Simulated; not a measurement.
# Ag2La2Sb4, PBE: a self-consistent calculation at fixed positions

Program: an electronic-structure code (development build), plane waves with its own PAW datasets. The cell is strained, with displaced atoms. It was generated, and needn't be a real material.

## Input

Lengths are in Å, energies in eV and positions fractional. Keys for the starting density, mixing and convergence are left out.

```yaml
crystal:
  lattice:
    - [4.324604, 0.001599, 0.000477]
    - [0.001599, 4.322965, 0.000819]
    - [0.00118, 0.002027, 10.699399]
  atoms:
    - { symbol: Ag, position: [0.75125, 0.264189, 0.992231] }
    - { symbol: Ag, position: [0.249292, 0.777322, 0.999024] }
    - { symbol: La, position: [0.272624, 0.239153, 0.742572] }
    - { symbol: La, position: [0.728152, 0.747973, 0.230072] }
    - { symbol: Sb, position: [0.255039, 0.246936, 0.328309] }
    - { symbol: Sb, position: [0.778143, 0.767632, 0.684055] }
    - { symbol: Sb, position: [0.735957, 0.250556, 0.506271] }
    - { symbol: Sb, position: [0.25634, 0.708287, 0.500692] }
kpoints:
  mp_grid: { grid: [4, 4, 2], shift: [0.0, 0.0, 0.5] }
magnetization:
  spin_polarized: false
scf:
  occupations: { method: fermi_dirac, width: 0.0104 }
  lower_state_search: "off"
hamiltonian:
  pseudopotentials: { kind: paw }
  xc: pbe
basis:
  ecutwfc: 420
```

## Result

- Free energy: -53618.1082 eV per cell, -6702.2635 eV per atom (its zero depends on the PAW datasets)
- Energy extrapolated to zero smearing: -53618.1067 eV per cell
- Valence electrons: 120
- k-points at the start of the run: 16
- Spin: not polarised

Electrons near each atom are the smooth valence density's integral over a sphere (radii in Å: Ag 1.40, La 1.40, Sb 1.40). The spheres may overlap, only waves up to 11 Å⁻¹ are summed, and the values aren't ionic charges.

| Atom | Electrons |
|---|---|
| Ag 1 | 17.95 |
| Ag 2 | 17.95 |
| La 3 | 8.35 |
| La 4 | 8.25 |
| Sb 5 | 13.37 |
| Sb 6 | 13.39 |
| Sb 7 | 13.34 |
| Sb 8 | 13.35 |

Long-wave Fourier components of the smooth valence density, as its integral over the cell times exp(-iG·r), in electrons:

| h k l | d, Å | Re | Im |
|---|---|---|---|
| 0 0 1 | 10.699 | -3.49 | 2.20 |
| 0 0 2 | 5.350 | 27.2 | -0.74 |
| 1 0 0 | 4.325 | -1.45 | -0.25 |
| 0 1 0 | 4.323 | 0.14 | -0.65 |
| 1 0 1 | 4.010 | -7.83 | 3.86 |
| 1 0 -1 | 4.009 | 9.65 | -0.13 |
| 0 1 1 | 4.009 | -3.25 | 3.37 |
| 0 1 -1 | 4.008 | 10.2 | 0.69 |
| 0 0 3 | 3.567 | 26.7 | 1.00 |
| 1 0 2 | 3.364 | 14.5 | -2.26 |
| 0 1 2 | 3.363 | 13.7 | -2.10 |
| 1 0 -2 | 3.363 | -15.9 | 0.10 |
| 0 1 -2 | 3.362 | -18.8 | -0.71 |
| 1 1 0 | 3.058 | 17.3 | 1.79 |

This state isn't known to be the ground state.
